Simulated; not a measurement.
# Re3O8Ca2, r2SCAN: a self-consistent calculation at fixed positions

Program: an electronic-structure code (development build), plane waves with its own PAW datasets. The cell is a known structure type with other elements put in, at an estimated volume. It was generated, and needn't be a real material.

## Input

Lengths are in Å, energies in eV and positions fractional. Keys for the starting density, mixing and convergence are left out.

```yaml
crystal:
  lattice:
    - [0.0, 5.91884103, 0.0]
    - [5.57085248, -2.95942001, 0.0]
    - [1.68770409, 0.0, -4.70580673]
  atoms:
    - { symbol: Re, position: [0.25914, 0.0, 0.0] }
    - { symbol: Re, position: [0.74086, 0.0, 0.0] }
    - { symbol: O, position: [0.60385, 0.2077, 0.03742] }
    - { symbol: O, position: [0.39615, 0.7923, 0.96258] }
    - { symbol: Ca, position: [0.72442, 0.44884, 0.33407] }
    - { symbol: Ca, position: [0.27558, 0.55116, 0.66593] }
    - { symbol: Re, position: [0.0, 0.0, 0.5] }
    - { symbol: O, position: [0.32217, 0.20118, 0.60829] }
    - { symbol: O, position: [0.12099, 0.79882, 0.39171] }
    - { symbol: O, position: [0.67783, 0.79882, 0.39171] }
    - { symbol: O, position: [0.87901, 0.20118, 0.60829] }
    - { symbol: O, position: [0.09726, 0.19452, 0.09798] }
    - { symbol: O, position: [0.90274, 0.80548, 0.90202] }
kpoints:
  mp_grid: { grid: [4, 4, 4], shift: [0.0, 0.5, 0.5] }
magnetization:
  spin_polarized: false
scf:
  occupations: { method: fermi_dirac }
  lower_state_search: "off"
hamiltonian:
  pseudopotentials: { kind: paw }
  xc: r2scan
basis:
  ecutwfc: 500
```

## Result

- Free energy: -40836.0962 eV per cell, -3141.2382 eV per atom (its zero depends on the PAW datasets)
- Energy extrapolated to zero smearing: -40835.9095 eV per cell
- Valence electrons: 113
- k-points at the start of the run: 20
- Spin: not polarised

Electrons near each atom are the smooth valence density's integral over a sphere (radii in Å: Re 1.40, O 0.95, Ca 1.40). The spheres may overlap, only waves up to 11 Å⁻¹ are summed, and the values aren't ionic charges.

| Atom | Electrons |
|---|---|
| Re 1 | 14.91 |
| Re 2 | 14.91 |
| O 3 | 5.91 |
| O 4 | 5.91 |
| Ca 5 | 8.60 |
| Ca 6 | 8.60 |
| Re 7 | 15.00 |
| O 8 | 5.92 |
| O 9 | 5.92 |
| O 10 | 5.92 |
| O 11 | 5.92 |
| O 12 | 5.92 |
| O 13 | 5.92 |

Long-wave Fourier components of the smooth valence density, as its integral over the cell times exp(-iG·r), in electrons:

| h k l | d, Å | Re | Im |
|---|---|---|---|
| 0 1 0 | 5.244 | 34.2 | 0.00 |
| 1 0 0 | 5.155 | 11.4 | 0.00 |
| 1 -1 0 | 5.155 | 11.4 | 0.00 |
| 0 0 1 | 4.706 | 6.24 | 0.00 |
| 0 1 1 | 4.297 | 18.9 | 0.00 |
| 1 -1 -1 | 3.804 | -2.53 | 0.00 |
| 1 0 1 | 3.804 | -2.53 | 0.00 |
| 1 0 -1 | 3.220 | -21.5 | 0.00 |
| 1 -1 1 | 3.220 | -21.5 | 0.00 |
| 0 1 -1 | 3.030 | 13.4 | 0.00 |
| 1 -2 0 | 3.010 | 12.5 | 0.00 |
| 1 1 0 | 3.010 | 12.5 | 0.00 |
| 2 -1 0 | 2.959 | 4.25 | 0.00 |
| 1 1 1 | 2.955 | -19.1 | 0.00 |

This state isn't known to be the ground state.
